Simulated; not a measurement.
# C3NO2H3, a composed functional: a self-consistent calculation at fixed positions

Program: an electronic-structure code (development build), plane waves with its own PAW datasets. The system is an isolated atom, molecule or cluster in a periodic box.

## Input

Lengths are in Å, energies in eV and positions fractional. Keys for the starting density, mixing and convergence are left out.

```yaml
crystal:
  lattice:
    - [12.798246, 0.0, 0.0]
    - [0.0, 12.340408, 0.0]
    - [0.0, 0.0, 11.198921]
  atoms:
    - { symbol: C, position: [0.489619091, 0.442433492, 0.396802007], spin: 1.0 }
    - { symbol: "N", position: [0.561785387, 0.382306248, 0.456084138] }
    - { symbol: O, position: [0.573508809, 0.383663853, 0.572778815] }
    - { symbol: C, position: [0.424998602, 0.520516345, 0.468861424] }
    - { symbol: C, position: [0.490951221, 0.613122011, 0.511790903], spin: 1.0 }
    - { symbol: O, position: [0.52791163, 0.631970962, 0.603197993] }
    - { symbol: H, position: [0.643219913, 0.368029038, 0.589260142] }
    - { symbol: H, position: [0.356780087, 0.552278126, 0.408403302] }
    - { symbol: H, position: [0.39335291, 0.480605135, 0.543727205] }
kpoints:
  mp_grid: { grid: [1, 1, 1], shift: [0.0, 0.0, 0.0] }
magnetization:
  spin_polarized: true
scf:
  occupations: { method: fermi_dirac, width: 0.0278 }
hamiltonian:
  pseudopotentials: { kind: paw }
  xc: { exchange: { pbe: 0.49, rpw86: 0.51 }, correlation: pbesol }
basis:
  ecutwfc: 420
```

## Result

- Free energy: -2331.6034 eV per cell, -259.0670 eV per atom (its zero depends on the PAW datasets)
- Energy extrapolated to zero smearing: -2331.6027 eV per cell
- Valence electrons: 32
- k-points at the start of the run: 1
- Spin: collinear
- Total spin moment of the cell: about 0.0 μB

Electrons near each atom are the smooth valence density's integral over a sphere (radii in Å: C 1.06, N 1.02, O 0.95, H 0.66). The spheres may overlap, only waves up to 11 Å⁻¹ are summed, and the values aren't ionic charges. The spin moments are the program's own, from other spheres that don't overlap.

| Atom | Electrons | Spin moment, μB |
|---|---|---|
| C 1 | 4.23 | 0.20 |
| N 2 | 5.50 | 0.02 |
| O 3 | 6.09 | 0.02 |
| C 4 | 4.63 | 0.00 |
| C 5 | 5.03 | -0.10 |
| O 6 | 5.97 | -0.08 |
| H 7 | 1.15 | 0.00 |
| H 8 | 0.78 | 0.00 |
| H 9 | 0.92 | -0.01 |

Long-wave Fourier components of the smooth valence density, as its integral over the cell times exp(-iG·r), in electrons:

| h k l | d, Å | Re | Im |
|---|---|---|---|
| 1 0 0 | 12.798 | -28.8 | 2.73 |
| 0 1 0 | 12.340 | -24.8 | -1.80 |
| 0 0 1 | 11.199 | -27.6 | 2.14 |
| 1 1 0 | 8.883 | 25.3 | 0.00 |
| 1 -1 0 | 8.883 | 19.2 | -2.24 |
| 1 0 1 | 8.428 | 22.6 | -4.25 |
| 1 0 -1 | 8.428 | 27.1 | -0.23 |
| 0 1 1 | 8.293 | 19.2 | 1.08 |
| 0 1 -1 | 8.293 | 23.7 | 2.49 |
| 1 1 1 | 6.960 | -17.9 | 0.41 |
| 1 1 -1 | 6.960 | -26.1 | -1.04 |
| 1 -1 1 | 6.960 | -17.1 | 2.68 |
| 1 -1 -1 | 6.960 | -15.7 | 1.38 |
| 2 0 0 | 6.399 | 20.9 | -5.09 |

This state isn't known to be the ground state.
